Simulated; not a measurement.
# NdNi2Si2, PBE: a self-consistent calculation at fixed positions

Program: an electronic-structure code (development build), plane waves with its own PAW datasets. The cell is a known structure type with other elements put in, at an estimated volume. It was generated, and needn't be a real material.

## Input

Lengths are in Å, energies in eV and positions fractional. Keys for the starting density, mixing and convergence are left out.

```yaml
crystal:
  lattice:
    - [0.0, 4.06719667, 0.0]
    - [4.06719667, 0.0, 0.0]
    - [2.03359833, 2.03359833, -4.83828338]
  atoms:
    - { symbol: Nd, position: [0.0, 0.0, 0.0] }
    - { symbol: Ni, position: [0.75, 0.25, 0.5] }
    - { symbol: Ni, position: [0.25, 0.75, 0.5] }
    - { symbol: Si, position: [0.371, 0.371, 0.258] }
    - { symbol: Si, position: [0.629, 0.629, 0.742] }
kpoints:
  mp_grid: { grid: [5, 5, 4], shift: [0.5, 0.5, 0.5] }
magnetization:
  spin_polarized: true
scf:
  occupations: { method: fermi_dirac }
hamiltonian:
  pseudopotentials: { kind: paw }
  xc: pbe
basis:
  ecutwfc: 420
```

## Result

- Free energy: -20285.9619 eV per cell, -4057.1924 eV per atom (its zero depends on the PAW datasets)
- Energy extrapolated to zero smearing: -20285.8652 eV per cell
- Valence electrons: 58
- k-points at the start of the run: 30
- Spin: collinear
- Total spin moment of the cell: about 3.4 μB

Electrons near each atom are the smooth valence density's integral over a sphere (radii in Å: Nd 1.40, Ni 1.38, Si 1.40). The spheres may overlap, only waves up to 11 Å⁻¹ are summed, and the values aren't ionic charges. The spin moments are the program's own, from other spheres that don't overlap.

| Atom | Electrons | Spin moment, μB |
|---|---|---|
| Nd 1 | 11.55 | 3.15 |
| Ni 2 | 17.83 | 0.04 |
| Ni 3 | 17.83 | 0.04 |
| Si 4 | 3.59 | 0.00 |
| Si 5 | 3.59 | 0.00 |

Long-wave Fourier components of the smooth valence density, as its integral over the cell times exp(-iG·r), in electrons:

| h k l | d, Å | Re | Im |
|---|---|---|---|
| 0 0 1 | 4.838 | -22.2 | 0.00 |
| 0 1 0 | 3.749 | 5.88 | 0.00 |
| 0 1 1 | 3.749 | 5.88 | 0.00 |
| 1 0 0 | 3.749 | 5.88 | 0.00 |
| 1 0 1 | 3.749 | 5.88 | 0.00 |
| 1 1 1 | 2.876 | -18.7 | 0.00 |
| 1 -1 0 | 2.876 | -18.7 | 0.00 |
| 0 1 2 | 2.527 | 5.97 | 0.00 |
| 0 1 -1 | 2.527 | 5.97 | 0.00 |
| 1 0 2 | 2.527 | 5.97 | 0.00 |
| 1 0 -1 | 2.527 | 5.97 | 0.00 |
| 1 1 0 | 2.472 | 29.3 | 0.00 |
| 1 1 2 | 2.472 | 29.3 | 0.00 |
| 1 -1 1 | 2.472 | 29.3 | 0.00 |

This state isn't known to be the ground state. An open f shell has many self-consistent states, and a run often ends in a higher one.
